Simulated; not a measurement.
# Au2Sn2, LDA: a self-consistent calculation at fixed positions

Program: an electronic-structure code (development build), plane waves with its own PAW datasets. The cell is disordered. It was generated, and needn't be a real material.

## Input

Lengths are in Å, energies in eV and positions fractional. Keys for the starting density, mixing and convergence are left out.

```yaml
crystal:
  lattice:
    - [4.931139, 0.175854, -0.074755]
    - [0.016874, 3.744194, 0.768887]
    - [0.426977, -1.028359, 4.631338]
  atoms:
    - { symbol: Au, position: [0.276326, 0.435707, 0.266485] }
    - { symbol: Au, position: [0.794147, 0.133679, 0.104117] }
    - { symbol: Sn, position: [0.31752, 0.998357, 0.752417] }
    - { symbol: Sn, position: [0.832911, 0.625585, 0.657673] }
kpoints:
  mp_grid: { grid: [4, 5, 4], shift: [0.0, 0.0, 0.5] }
magnetization:
  spin_polarized: false
scf:
  occupations: { method: fermi_dirac }
  lower_state_search: "off"
hamiltonian:
  pseudopotentials: { kind: paw }
  xc: lda
basis:
  ecutwfc: 420
```

## Result

- Free energy: -37488.6717 eV per cell, -9372.1679 eV per atom (its zero depends on the PAW datasets)
- Energy extrapolated to zero smearing: -37488.6530 eV per cell
- Valence electrons: 66
- k-points at the start of the run: 40
- Spin: not polarised

Electrons near each atom are the smooth valence density's integral over a sphere (radii in Å: Au 1.40, Sn 1.40). The spheres may overlap, only waves up to 11 Å⁻¹ are summed, and the values aren't ionic charges.

| Atom | Electrons |
|---|---|
| Au 1 | 17.81 |
| Au 2 | 17.82 |
| Sn 3 | 12.24 |
| Sn 4 | 12.25 |

Long-wave Fourier components of the smooth valence density, as its integral over the cell times exp(-iG·r), in electrons:

| h k l | d, Å | Re | Im |
|---|---|---|---|
| 1 0 0 | 4.920 | 2.66 | -0.88 |
| 0 0 1 | 4.752 | 4.88 | -4.84 |
| 0 1 0 | 3.819 | -0.65 | -8.87 |
| 1 0 1 | 3.540 | -3.01 | 7.04 |
| 1 0 -1 | 3.308 | 3.95 | 6.71 |
| 1 1 0 | 3.073 | -3.43 | 7.10 |
| 0 1 -1 | 3.003 | 25.4 | -18.9 |
| 1 -1 0 | 2.964 | -1.17 | 4.50 |
| 0 1 1 | 2.951 | -4.16 | -0.30 |
| 1 1 1 | 2.614 | 31.9 | -8.34 |
| 1 -1 1 | 2.579 | 19.7 | 5.95 |
| 1 1 -1 | 2.548 | -9.08 | 14.8 |
| 2 0 0 | 2.460 | -24.8 | 18.8 |
| 1 -1 -1 | 2.455 | -29.8 | 12.3 |

This state isn't known to be the ground state.
